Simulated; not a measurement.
# Hg4Zn4Br4S4, r2SCAN: a self-consistent calculation at fixed positions

Program: an electronic-structure code (development build), plane waves with its own PAW datasets. The cell is a known structure type with other elements put in, then strained and with its atoms displaced. It was generated, and needn't be a real material.

## Input

Lengths are in Å, energies in eV and positions fractional. Keys for the starting density, mixing and convergence are left out.

```yaml
crystal:
  lattice:
    - [8.687673, -0.072937, -0.114943]
    - [4.418225, -9.008676, -0.348581]
    - [0.058852, -0.146143, -4.605443]
  atoms:
    - { symbol: Hg, position: [0.753634, 0.99773, 0.5133] }
    - { symbol: Hg, position: [0.256268, 0.998742, 0.533291] }
    - { symbol: Hg, position: [0.851407, 0.284116, 0.518844] }
    - { symbol: Hg, position: [0.156865, 0.692715, 0.453382] }
    - { symbol: Zn, position: [0.547587, 0.27333, 0.957754] }
    - { symbol: Zn, position: [0.396075, 0.74432, 0.006983] }
    - { symbol: Zn, position: [0.870798, 0.742258, 0.921853] }
    - { symbol: Zn, position: [0.103513, 0.284243, 0.017679] }
    - { symbol: Br, position: [0.735496, 0.522787, 0.038509] }
    - { symbol: Br, position: [0.219646, 0.531006, 0.946284] }
    - { symbol: Br, position: [0.503463, 0.99199, 0.009902] }
    - { symbol: Br, position: [0.036402, 0.009545, 0.997429] }
    - { symbol: S, position: [0.582407, 0.242234, 0.490125] }
    - { symbol: S, position: [0.359652, 0.77545, 0.498029] }
    - { symbol: S, position: [0.84076, 0.719169, 0.4997] }
    - { symbol: S, position: [0.132443, 0.258271, 0.469199] }
kpoints:
  mp_grid: { grid: [3, 2, 4], shift: [0.5, 0.0, 0.0] }
magnetization:
  spin_polarized: false
scf:
  occupations: { method: fermi_dirac }
  lower_state_search: "off"
hamiltonian:
  pseudopotentials: { kind: paw }
  xc: r2scan
basis:
  ecutwfc: 500
```

## Result

- Free energy: -83407.1093 eV per cell, -5212.9443 eV per atom (its zero depends on the PAW datasets)
- Energy extrapolated to zero smearing: -83406.9736 eV per cell
- Valence electrons: 180
- k-points at the start of the run: 14
- Spin: not polarised

Electrons near each atom are the smooth valence density's integral over a sphere (radii in Å: Hg 1.40, Zn 1.40, Br 1.40, S 1.32). The spheres may overlap, only waves up to 11 Å⁻¹ are summed, and the values aren't ionic charges.

| Atom | Electrons |
|---|---|
| Hg 1 | 18.72 |
| Hg 2 | 19.07 |
| Hg 3 | 18.67 |
| Hg 4 | 18.75 |
| Zn 5 | 11.19 |
| Zn 6 | 11.20 |
| Zn 7 | 11.43 |
| Zn 8 | 11.30 |
| Br 9 | 6.06 |
| Br 10 | 6.15 |
| Br 11 | 6.12 |
| Br 12 | 6.14 |
| S 13 | 5.58 |
| S 14 | 6.07 |
| S 15 | 5.49 |
| S 16 | 5.68 |

Long-wave Fourier components of the smooth valence density, as its integral over the cell times exp(-iG·r), in electrons:

| h k l | d, Å | Re | Im |
|---|---|---|---|
| 0 1 0 | 8.958 | 21.9 | 1.94 |
| 1 1 0 | 7.863 | 13.7 | -0.05 |
| 1 0 0 | 7.768 | 16.8 | -4.68 |
| 1 2 0 | 4.957 | -21.8 | -3.94 |
| 1 -1 0 | 4.886 | -27.9 | 0.99 |
| 0 0 1 | 4.597 | -22.5 | 6.80 |
| 0 2 0 | 4.479 | -30.8 | -1.26 |
| 2 1 0 | 4.342 | -32.6 | -9.59 |
| 0 1 1 | 4.200 | -23.3 | 6.50 |
| 1 1 1 | 4.059 | -22.0 | -3.96 |
| 0 1 -1 | 3.988 | -26.9 | -2.95 |
| 1 0 -1 | 3.965 | -12.0 | -2.34 |
| 1 0 1 | 3.947 | -24.3 | -3.90 |
| 2 2 0 | 3.931 | -41.1 | -2.67 |

This state isn't known to be the ground state.
